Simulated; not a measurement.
# Ca10Hg6, PBE: a self-consistent calculation at fixed positions

Program: an electronic-structure code (development build), plane waves with its own PAW datasets. The cell is a slab in vacuum. It was generated, and needn't be a real material.

## Input

Lengths are in Å, energies in eV and positions fractional. Keys for the starting density, mixing and convergence are left out.

```yaml
crystal:
  lattice:
    - [8.356979, 0.0, 0.0]
    - [-0.000706, 8.350892, 0.0]
    - [0.0, 0.0, 17.737167]
  atoms:
    - { symbol: Ca, position: [0.131965, 0.598153, 0.228144] }
    - { symbol: Ca, position: [0.61073, 0.789192, 0.229857] }
    - { symbol: Ca, position: [0.772847, 0.261483, 0.245765] }
    - { symbol: Ca, position: [0.248892, 0.079353, 0.222239] }
    - { symbol: Ca, position: [0.764859, 0.582699, 0.061116] }
    - { symbol: Ca, position: [0.254644, 0.751608, 0.054177] }
    - { symbol: Ca, position: [0.076915, 0.27376, 0.063378] }
    - { symbol: Ca, position: [0.585793, 0.11415, 0.059336] }
    - { symbol: Ca, position: [0.427965, 0.429645, 0.350767] }
    - { symbol: Ca, position: [0.929838, 0.95176, 0.350219] }
    - { symbol: Hg, position: [0.41, 0.41363, 0.155067] }
    - { symbol: Hg, position: [0.930993, 0.939218, 0.150585] }
    - { symbol: Hg, position: [0.324452, 0.794461, 0.357668] }
    - { symbol: Hg, position: [0.794476, 0.553512, 0.377551] }
    - { symbol: Hg, position: [0.553128, 0.067625, 0.365433] }
    - { symbol: Hg, position: [0.074839, 0.300626, 0.372188] }
kpoints:
  mp_grid: { grid: [2, 2, 1], shift: [0.0, 0.0, 0.0] }
magnetization:
  spin_polarized: false
scf:
  occupations: { method: fermi_dirac }
  lower_state_search: "off"
hamiltonian:
  pseudopotentials: { kind: paw }
  xc: pbe
basis:
  ecutwfc: 420
```

## Result

- Free energy: -101050.5589 eV per cell, -6315.6599 eV per atom (its zero depends on the PAW datasets)
- Energy extrapolated to zero smearing: -101050.2871 eV per cell
- Valence electrons: 220
- k-points at the start of the run: 4
- Spin: not polarised

Electrons near each atom are the smooth valence density's integral over a sphere (radii in Å: Ca 1.40, Hg 1.40). The spheres may overlap, only waves up to 11 Å⁻¹ are summed, and the values aren't ionic charges.

| Atom | Electrons |
|---|---|
| Ca 1 | 8.35 |
| Ca 2 | 8.33 |
| Ca 3 | 8.34 |
| Ca 4 | 8.35 |
| Ca 5 | 8.27 |
| Ca 6 | 8.27 |
| Ca 7 | 8.30 |
| Ca 8 | 8.27 |
| Ca 9 | 8.37 |
| Ca 10 | 8.35 |
| Hg 11 | 18.56 |
| Hg 12 | 18.55 |
| Hg 13 | 18.55 |
| Hg 14 | 18.50 |
| Hg 15 | 18.55 |
| Hg 16 | 18.54 |

Long-wave Fourier components of the smooth valence density, as its integral over the cell times exp(-iG·r), in electrons:

| h k l | d, Å | Re | Im |
|---|---|---|---|
| 0 0 1 | 17.737 | -1.41 | -159 |
| 0 0 2 | 8.869 | -33.7 | 23.4 |
| 1 0 0 | 8.357 | -1.71 | -3.91 |
| 0 1 0 | 8.351 | 0.32 | -5.91 |
| 1 0 1 | 7.560 | -0.93 | -0.37 |
| 1 0 -1 | 7.560 | 7.83 | -5.21 |
| 0 1 1 | 7.555 | -2.11 | -1.73 |
| 0 1 -1 | 7.555 | 5.46 | 3.40 |
| 1 0 2 | 6.082 | 0.41 | -0.93 |
| 1 0 -2 | 6.082 | 6.61 | 10.9 |
| 0 1 2 | 6.080 | -5.76 | -3.31 |
| 0 1 -2 | 6.080 | -6.64 | 0.96 |
| 0 0 3 | 5.912 | 39.4 | -56.0 |
| 1 -1 0 | 5.907 | 1.47 | 5.61 |

This state isn't known to be the ground state.
